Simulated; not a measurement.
# Mg3Bi2, PBE: a self-consistent calculation at fixed positions

Program: an electronic-structure code (development build), plane waves with its own PAW datasets. The cell is a known structure type with other elements put in, at an estimated volume. It was generated, and needn't be a real material.

## Input

Lengths are in Å, energies in eV and positions fractional. Keys for the starting density, mixing and convergence are left out.

```yaml
crystal:
  lattice:
    - [2.322695, 4.023021, 0.0]
    - [-2.322695, 4.023021, 0.0]
    - [0.0, 0.0, 7.343433]
  atoms:
    - { symbol: Mg, position: [0.0, 0.0, 0.0] }
    - { symbol: Bi, position: [0.3333, 0.3334, 0.235] }
    - { symbol: Bi, position: [0.6667, 0.6666, 0.765] }
    - { symbol: Mg, position: [0.3333, 0.3334, 0.63] }
    - { symbol: Mg, position: [0.6667, 0.6666, 0.37] }
kpoints:
  mp_grid: { grid: [5, 5, 3], shift: [0.0, 0.0, 0.0] }
magnetization:
  spin_polarized: false
scf:
  occupations: { method: cold, width: 0.0556 }
  lower_state_search: "off"
hamiltonian:
  pseudopotentials: { kind: paw }
  xc: pbe
basis:
  ecutwfc: 420
```

## Result

- Free energy: -30565.4411 eV per cell, -6113.0882 eV per atom (its zero depends on the PAW datasets)
- Energy extrapolated to zero smearing: -30565.4407 eV per cell
- Valence electrons: 60
- k-points at the start of the run: 24
- Spin: not polarised

Electrons near each atom are the smooth valence density's integral over a sphere (radii in Å: Mg 1.40, Bi 1.40). The spheres may overlap, only waves up to 11 Å⁻¹ are summed, and the values aren't ionic charges.

| Atom | Electrons |
|---|---|
| Mg 1 | 8.68 |
| Bi 2 | 13.06 |
| Bi 3 | 13.06 |
| Mg 4 | 8.94 |
| Mg 5 | 8.94 |

Long-wave Fourier components of the smooth valence density, as its integral over the cell times exp(-iG·r), in electrons:

| h k l | d, Å | Re | Im |
|---|---|---|---|
| 0 0 1 | 7.343 | -0.93 | 0.00 |
| 0 1 0 | 4.023 | -10.4 | 0.00 |
| 1 0 0 | 4.023 | -10.4 | 0.00 |
| 1 1 0 | 4.023 | -10.4 | 0.00 |
| 0 0 2 | 3.672 | -12.3 | 0.00 |
| 0 1 1 | 3.528 | 5.26 | 0.00 |
| 0 1 -1 | 3.528 | 18.3 | 0.00 |
| 1 0 1 | 3.528 | 5.25 | 0.00 |
| 1 0 -1 | 3.528 | 18.3 | 0.00 |
| 1 1 1 | 3.528 | 18.3 | 0.00 |
| 1 1 -1 | 3.528 | 5.25 | 0.00 |
| 0 1 2 | 2.712 | 0.08 | 0.00 |
| 0 1 -2 | 2.712 | 27.9 | 0.00 |
| 1 0 2 | 2.712 | 0.06 | 0.00 |

This state isn't known to be the ground state.
